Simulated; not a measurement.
# K4P4Ca2Sb2, r2SCAN: a self-consistent calculation at fixed positions

Program: an electronic-structure code (development build), plane waves with its own PAW datasets. The cell is a known structure type with other elements put in, then strained and with its atoms displaced. It was generated, and needn't be a real material.

## Input

Lengths are in Å, energies in eV and positions fractional. Keys for the starting density, mixing and convergence are left out.

```yaml
crystal:
  lattice:
    - [-0.034686, 0.098027, 6.463812]
    - [6.56036, -0.078349, -0.034799]
    - [3.209757, 7.245375, -3.139138]
  atoms:
    - { symbol: K, position: [0.822872, 0.415677, 0.622983] }
    - { symbol: K, position: [0.181947, 0.59151, 0.352313] }
    - { symbol: K, position: [0.689192, 0.067064, 0.352878] }
    - { symbol: K, position: [0.356463, 0.90666, 0.651991] }
    - { symbol: P, position: [0.572846, 0.59196, 0.183599] }
    - { symbol: P, position: [0.400384, 0.365445, 0.828628] }
    - { symbol: P, position: [0.928187, 0.821776, 0.810929] }
    - { symbol: P, position: [0.12244, 0.157087, 0.215114] }
    - { symbol: Ca, position: [0.251836, 0.010397, 0.997729] }
    - { symbol: Ca, position: [0.769792, 0.974225, 0.02686] }
    - { symbol: Sb, position: [0.756813, 0.511208, 0.020394] }
    - { symbol: Sb, position: [0.240306, 0.530976, 0.992245] }
kpoints:
  mp_grid: { grid: [3, 3, 3], shift: [0.0, 0.5, 0.5] }
magnetization:
  spin_polarized: false
scf:
  occupations: { method: fermi_dirac }
  lower_state_search: "off"
hamiltonian:
  pseudopotentials: { kind: paw }
  xc: r2scan
basis:
  ecutwfc: 500
```

## Result

- Free energy: -25849.4649 eV per cell, -2154.1221 eV per atom (its zero depends on the PAW datasets)
- Energy extrapolated to zero smearing: -25849.3367 eV per cell
- Valence electrons: 106
- k-points at the start of the run: 14
- Spin: not polarised

Electrons near each atom are the smooth valence density's integral over a sphere (radii in Å: K 1.40, P 1.39, Ca 1.40, Sb 1.40). The spheres may overlap, only waves up to 11 Å⁻¹ are summed, and the values aren't ionic charges.

| Atom | Electrons |
|---|---|
| K 1 | 7.85 |
| K 2 | 7.89 |
| K 3 | 7.88 |
| K 4 | 7.89 |
| P 5 | 4.90 |
| P 6 | 4.57 |
| P 7 | 4.64 |
| P 8 | 4.45 |
| Ca 9 | 8.70 |
| Ca 10 | 8.60 |
| Sb 11 | 13.36 |
| Sb 12 | 13.44 |

Long-wave Fourier components of the smooth valence density, as its integral over the cell times exp(-iG·r), in electrons:

| h k l | d, Å | Re | Im |
|---|---|---|---|
| 0 0 1 | 7.330 | 31.0 | -3.46 |
| 0 1 0 | 6.040 | -10.6 | 4.93 |
| 1 0 0 | 5.979 | 1.00 | -0.81 |
| 0 1 1 | 5.935 | -11.4 | 4.01 |
| 1 0 -1 | 5.848 | -1.85 | -0.99 |
| 1 -1 -1 | 4.626 | 4.73 | -0.54 |
| 1 1 0 | 4.580 | 1.98 | 0.34 |
| 1 -1 0 | 3.981 | -9.70 | 0.07 |
| 0 1 -1 | 3.964 | -6.94 | 3.27 |
| 1 0 1 | 3.955 | 4.09 | -2.57 |
| 1 1 1 | 3.892 | 7.33 | -0.03 |
| 1 1 -1 | 3.876 | -8.76 | 2.57 |
| 0 1 2 | 3.875 | -9.12 | 3.34 |
| 1 -1 -2 | 3.846 | 8.03 | -2.49 |

This state isn't known to be the ground state.
